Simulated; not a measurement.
# N6FeC6Ag3, r2SCAN: a self-consistent calculation at fixed positions

Program: an electronic-structure code (development build), plane waves with its own PAW datasets. The cell is a slab in vacuum. It was generated, and needn't be a real material.

## Input

Lengths are in Å, energies in eV and positions fractional. Keys for the starting density, mixing and convergence are left out.

```yaml
crystal:
  lattice:
    - [6.672768, 0.0, 0.0]
    - [-3.325508, -5.773097, 0.0]
    - [0.0, 0.0, 23.52934073]
  atoms:
    - { symbol: "N", position: [0.997357, 0.338249, 0.45076328] }
    - { symbol: "N", position: [0.339013, 0.993403, 0.45182202] }
    - { symbol: "N", position: [0.639889, 0.638821, 0.44972127] }
    - { symbol: "N", position: [0.655814, 0.999331, 0.59598309] }
    - { symbol: "N", position: [0.989732, 0.643645, 0.59913673] }
    - { symbol: "N", position: [0.335844, 0.332693, 0.59757665] }
    - { symbol: Fe, position: [0.996819, 0.999189, 0.36125109] }
    - { symbol: C, position: [0.000611, 0.219095, 0.41673526] }
    - { symbol: C, position: [0.217861, 0.981401, 0.41393146] }
    - { symbol: C, position: [0.767902, 0.758717, 0.41413484] }
    - { symbol: C, position: [0.770853, 0.995975, 0.63504706] }
    - { symbol: C, position: [0.979841, 0.755897, 0.63874891] }
    - { symbol: C, position: [0.209775, 0.211349, 0.63618197] }
    - { symbol: Ag, position: [0.987174, 0.499592, 0.52477843] }
    - { symbol: Ag, position: [0.498145, 0.990835, 0.52436414] }
    - { symbol: Ag, position: [0.484245, 0.488715, 0.52341168] }
kpoints:
  mp_grid: { grid: [3, 3, 1], shift: [0.5, 0.0, 0.0] }
magnetization:
  spin_polarized: false
scf:
  occupations: { method: fermi_dirac }
  lower_state_search: "off"
hamiltonian:
  pseudopotentials: { kind: paw }
  xc: r2scan
efield:
  axis: 3
  dipole_correction: true
basis:
  ecutwfc: 500
```

## Result

- Free energy: -31099.7730 eV per cell, -1943.7358 eV per atom (its zero depends on the PAW datasets)
- Energy extrapolated to zero smearing: -31099.6296 eV per cell
- Valence electrons: 127
- k-points at the start of the run: 5
- Spin: not polarised

Electrons near each atom are the smooth valence density's integral over a sphere (radii in Å: N 1.02, Fe 1.40, C 1.06, Ag 1.40). The spheres may overlap, only waves up to 11 Å⁻¹ are summed, and the values aren't ionic charges.

| Atom | Electrons |
|---|---|
| N 1 | 5.42 |
| N 2 | 5.33 |
| N 3 | 5.34 |
| N 4 | 5.31 |
| N 5 | 5.27 |
| N 6 | 5.23 |
| Fe 7 | 15.78 |
| C 8 | 4.72 |
| C 9 | 4.53 |
| C 10 | 4.52 |
| C 11 | 4.20 |
| C 12 | 4.16 |
| C 13 | 4.12 |
| Ag 14 | 18.14 |
| Ag 15 | 18.21 |
| Ag 16 | 18.16 |

Long-wave Fourier components of the smooth valence density, as the integral over the cell of the density times exp(-iG·r), in electrons:

| h k l | d, Å | Re | Im |
|---|---|---|---|
| 0 0 1 | 23.529 | -111 | 3.60 |
| 0 0 2 | 11.765 | 70.8 | -7.80 |
| 0 0 3 | 7.843 | -29.7 | 12.6 |
| 0 0 4 | 5.882 | 6.24 | -17.4 |
| 1 0 0 | 5.782 | 5.57 | 0.21 |
| 0 1 0 | 5.773 | 4.75 | -0.08 |
| 1 -1 0 | 5.773 | 5.36 | -0.10 |
| 1 0 1 | 5.615 | 1.31 | -11.7 |
| 1 0 -1 | 5.615 | 1.67 | 11.8 |
| 0 1 1 | 5.607 | 2.30 | -12.0 |
| 0 1 -1 | 5.607 | 1.63 | 12.5 |
| 1 -1 1 | 5.606 | 1.66 | -12.5 |
| 1 -1 -1 | 5.606 | 1.36 | 12.5 |
| 1 0 2 | 5.189 | -17.0 | 16.8 |

This state isn't known to be the ground state. Spin polarisation was switched off, and a magnetic state may lie much lower.
